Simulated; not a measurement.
# F4Br4Ge4, r2SCAN: a self-consistent calculation at fixed positions

Program: an electronic-structure code (development build), plane waves with its own PAW datasets. The cell is a known structure type with other elements put in, then strained and with its atoms displaced. It was generated, and needn't be a real material.

## Input

Lengths are in Å, energies in eV and positions fractional. Keys for the starting density, mixing and convergence are left out.

```yaml
crystal:
  lattice:
    - [6.107992, 0.009861, 0.026719]
    - [0.007026, 4.375754, -0.018331]
    - [0.044208, -0.042567, 9.9251]
  atoms:
    - { symbol: F, position: [0.404841, 0.281878, 0.521225] }
    - { symbol: F, position: [0.09042, 0.753037, 0.024428] }
    - { symbol: F, position: [0.922482, 0.247836, 0.978775] }
    - { symbol: F, position: [0.599051, 0.786178, 0.487407] }
    - { symbol: Br, position: [0.391404, 0.253618, 0.871647] }
    - { symbol: Br, position: [0.092101, 0.776253, 0.374477] }
    - { symbol: Br, position: [0.896127, 0.243365, 0.629134] }
    - { symbol: Br, position: [0.583818, 0.742168, 0.134346] }
    - { symbol: Ge, position: [0.196576, 0.254443, 0.079487] }
    - { symbol: Ge, position: [0.283652, 0.754803, 0.584844] }
    - { symbol: Ge, position: [0.708064, 0.241386, 0.416776] }
    - { symbol: Ge, position: [0.795117, 0.76509, 0.91463] }
kpoints:
  mp_grid: { grid: [3, 4, 2], shift: [0.0, 0.0, 0.0] }
magnetization:
  spin_polarized: false
scf:
  occupations: { method: gaussian, width: 0.2185 }
  lower_state_search: "off"
hamiltonian:
  pseudopotentials: { kind: paw }
  xc: r2scan
basis:
  ecutwfc: 500
```

## Result

- Free energy: -31625.7331 eV per cell, -2635.4778 eV per atom (its zero depends on the PAW datasets)
- Energy extrapolated to zero smearing: -31625.7331 eV per cell
- Valence electrons: 112
- k-points at the start of the run: 14
- Spin: not polarised

Electrons near each atom are the smooth valence density's integral over a sphere (radii in Å: F 0.96, Br 1.40, Ge 1.40). The spheres may overlap, only waves up to 11 Å⁻¹ are summed, and the values aren't ionic charges.

| Atom | Electrons |
|---|---|
| F 1 | 6.69 |
| F 2 | 6.70 |
| F 3 | 6.72 |
| F 4 | 6.70 |
| Br 5 | 6.15 |
| Br 6 | 6.14 |
| Br 7 | 6.15 |
| Br 8 | 6.11 |
| Ge 9 | 12.68 |
| Ge 10 | 12.46 |
| Ge 11 | 12.49 |
| Ge 12 | 12.38 |

Long-wave Fourier components of the smooth valence density, as its integral over the cell times exp(-iG·r), in electrons:

| h k l | d, Å | Re | Im |
|---|---|---|---|
| 0 0 1 | 9.925 | -0.18 | 0.68 |
| 1 0 0 | 6.108 | 2.19 | -0.71 |
| 1 0 1 | 5.222 | 21.1 | -1.24 |
| 1 0 -1 | 5.181 | 20.5 | -1.40 |
| 0 0 2 | 4.962 | 47.0 | -0.66 |
| 0 1 0 | 4.376 | 2.67 | -0.17 |
| 0 1 -1 | 4.016 | 5.45 | -0.37 |
| 0 1 1 | 3.991 | -7.42 | -0.36 |
| 1 0 2 | 3.868 | -27.9 | -0.72 |
| 1 0 -2 | 3.835 | 30.9 | -1.01 |
| 1 1 0 | 3.563 | 0.66 | 2.20 |
| 1 -1 0 | 3.551 | 1.09 | 2.88 |
| 1 -1 1 | 3.357 | 27.0 | 1.71 |
| 1 1 -1 | 3.355 | -25.7 | -1.54 |

This state isn't known to be the ground state.
